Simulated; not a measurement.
# BaF6Cr, PBE: a self-consistent calculation at fixed positions

Program: an electronic-structure code (development build), plane waves with its own PAW datasets. The cell is a slab in vacuum. It was generated, and needn't be a real material.

## Input

Lengths are in Å, energies in eV and positions fractional. Keys for the starting density, mixing and convergence are left out.

```yaml
crystal:
  lattice:
    - [4.910871, 0.0, 0.0]
    - [-0.838184, -4.837167, 0.0]
    - [0.0, 0.0, 21.38494773]
  atoms:
    - { symbol: Ba, position: [0.423527, 0.411562, 0.51160519] }
    - { symbol: F, position: [0.845682, 0.205879, 0.4536217] }
    - { symbol: F, position: [0.132036, 0.108737, 0.60252416] }
    - { symbol: F, position: [0.223245, 0.853816, 0.45522953] }
    - { symbol: F, position: [0.993078, 0.602782, 0.56528092] }
    - { symbol: F, position: [0.61965, 0.96956, 0.56735593] }
    - { symbol: F, position: [0.719047, 0.716511, 0.4201834] }
    - { symbol: Cr, position: [0.991673, 0.99585, 0.39747584] }
kpoints:
  mp_grid: { grid: [4, 4, 1], shift: [0.5, 0.5, 0.0] }
magnetization:
  spin_polarized: false
scf:
  occupations: { method: fermi_dirac, width: 0.0963 }
  lower_state_search: "off"
hamiltonian:
  pseudopotentials: { kind: paw }
  xc: pbe
efield:
  axis: 3
  dipole_correction: true
basis:
  ecutwfc: 420
```

## Result

- Free energy: -14173.5858 eV per cell, -1771.6982 eV per atom (its zero depends on the PAW datasets)
- Energy extrapolated to zero smearing: -14173.2864 eV per cell
- Valence electrons: 66
- k-points at the start of the run: 8
- Spin: not polarised

Electrons near each atom are the smooth valence density's integral over a sphere (radii in Å: Ba 1.40, F 0.96, Cr 1.40). The spheres may overlap, only waves up to 11 Å⁻¹ are summed, and the values aren't ionic charges.

| Atom | Electrons |
|---|---|
| Ba 1 | 7.29 |
| F 2 | 6.68 |
| F 3 | 6.39 |
| F 4 | 6.65 |
| F 5 | 6.48 |
| F 6 | 6.47 |
| F 7 | 6.69 |
| Cr 8 | 13.89 |

Long-wave Fourier components of the smooth valence density, as its integral over the cell times exp(-iG·r), in electrons:

| h k l | d, Å | Re | Im |
|---|---|---|---|
| 0 0 1 | 21.385 | -58.6 | -4.84 |
| 0 0 2 | 10.693 | 39.0 | 7.74 |
| 0 0 3 | 7.128 | -14.4 | -7.89 |
| 0 0 4 | 5.346 | -7.60 | 5.86 |
| 1 0 0 | 4.839 | 15.6 | 3.10 |
| 0 1 0 | 4.837 | 16.7 | 3.46 |
| 1 0 1 | 4.720 | -7.94 | -7.49 |
| 1 0 -1 | 4.720 | -16.5 | 1.94 |
| 0 1 1 | 4.718 | -9.77 | -7.70 |
| 0 1 -1 | 4.718 | -16.7 | 1.52 |
| 1 0 2 | 4.408 | -3.02 | 9.37 |
| 1 0 -2 | 4.408 | 10.5 | -5.87 |
| 0 1 2 | 4.407 | -1.11 | 9.54 |
| 0 1 -2 | 4.407 | 9.72 | -5.66 |

This state isn't known to be the ground state.
